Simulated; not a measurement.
# Cu4I4Se4, PBE: a self-consistent calculation at fixed positions

Program: an electronic-structure code (development build), plane waves with its own PAW datasets. The cell is disordered. It was generated, and needn't be a real material.

## Input

Lengths are in Å, energies in eV and positions fractional. Keys for the starting density, mixing and convergence are left out.

```yaml
crystal:
  lattice:
    - [7.250662, 0.735025, -1.534284]
    - [-0.458563, 5.801551, -0.410018]
    - [0.637553, 1.412976, 7.876052]
  atoms:
    - { symbol: Cu, position: [0.172784, 0.108839, 0.128995] }
    - { symbol: Cu, position: [0.365386, 0.483916, 0.927334] }
    - { symbol: Cu, position: [0.897356, 0.435282, 0.279707] }
    - { symbol: Cu, position: [0.662208, 0.148204, 0.827083] }
    - { symbol: I, position: [0.530128, 0.219291, 0.345423] }
    - { symbol: I, position: [0.398461, 0.849435, 0.618111] }
    - { symbol: I, position: [0.793353, 0.627915, 0.904133] }
    - { symbol: I, position: [0.220276, 0.369336, 0.563379] }
    - { symbol: Se, position: [0.055512, 0.9827, 0.77714] }
    - { symbol: Se, position: [0.80814, 0.948936, 0.181248] }
    - { symbol: Se, position: [0.465332, 0.735052, 0.232737] }
    - { symbol: Se, position: [0.797039, 0.76418, 0.529934] }
kpoints:
  mp_grid: { grid: [3, 3, 3], shift: [0.0, 0.0, 0.0] }
magnetization:
  spin_polarized: false
scf:
  occupations: { method: gaussian, width: 0.1382 }
  lower_state_search: "off"
hamiltonian:
  pseudopotentials: { kind: paw }
  xc: pbe
basis:
  ecutwfc: 420
```

## Result

- Free energy: -78419.4267 eV per cell, -6534.9522 eV per atom (its zero depends on the PAW datasets)
- Energy extrapolated to zero smearing: -78419.3778 eV per cell
- Valence electrons: 208
- k-points at the start of the run: 14
- Spin: not polarised

Electrons near each atom are the smooth valence density's integral over a sphere (radii in Å: Cu 1.40, I 1.40, Se 1.40). The spheres may overlap, only waves up to 11 Å⁻¹ are summed, and the values aren't ionic charges.

| Atom | Electrons |
|---|---|
| Cu 1 | 17.92 |
| Cu 2 | 17.89 |
| Cu 3 | 17.92 |
| Cu 4 | 17.92 |
| I 5 | 14.98 |
| I 6 | 14.99 |
| I 7 | 14.98 |
| I 8 | 14.99 |
| Se 9 | 14.64 |
| Se 10 | 14.67 |
| Se 11 | 14.68 |
| Se 12 | 14.65 |

Long-wave Fourier components of the smooth valence density, as its integral over the cell times exp(-iG·r), in electrons:

| h k l | d, Å | Re | Im |
|---|---|---|---|
| 0 0 1 | 7.937 | 7.86 | -5.33 |
| 1 0 0 | 7.396 | -9.90 | 9.95 |
| 0 1 0 | 5.798 | 9.36 | -2.06 |
| 1 0 -1 | 5.740 | -4.17 | 5.60 |
| 1 0 1 | 5.133 | 12.2 | -0.52 |
| 0 1 1 | 4.934 | -7.04 | -2.44 |
| 1 1 0 | 4.672 | -13.1 | 1.32 |
| 0 1 -1 | 4.465 | 9.26 | -11.9 |
| 1 -1 0 | 4.462 | 23.1 | 8.19 |
| 1 -1 -1 | 4.161 | 16.1 | -6.18 |
| 1 1 1 | 4.050 | 2.06 | 15.4 |
| 1 1 -1 | 4.003 | 48.7 | -14.6 |
| 0 0 2 | 3.969 | -25.9 | 4.96 |
| 2 0 0 | 3.698 | -18.9 | 24.6 |

This state isn't known to be the ground state.
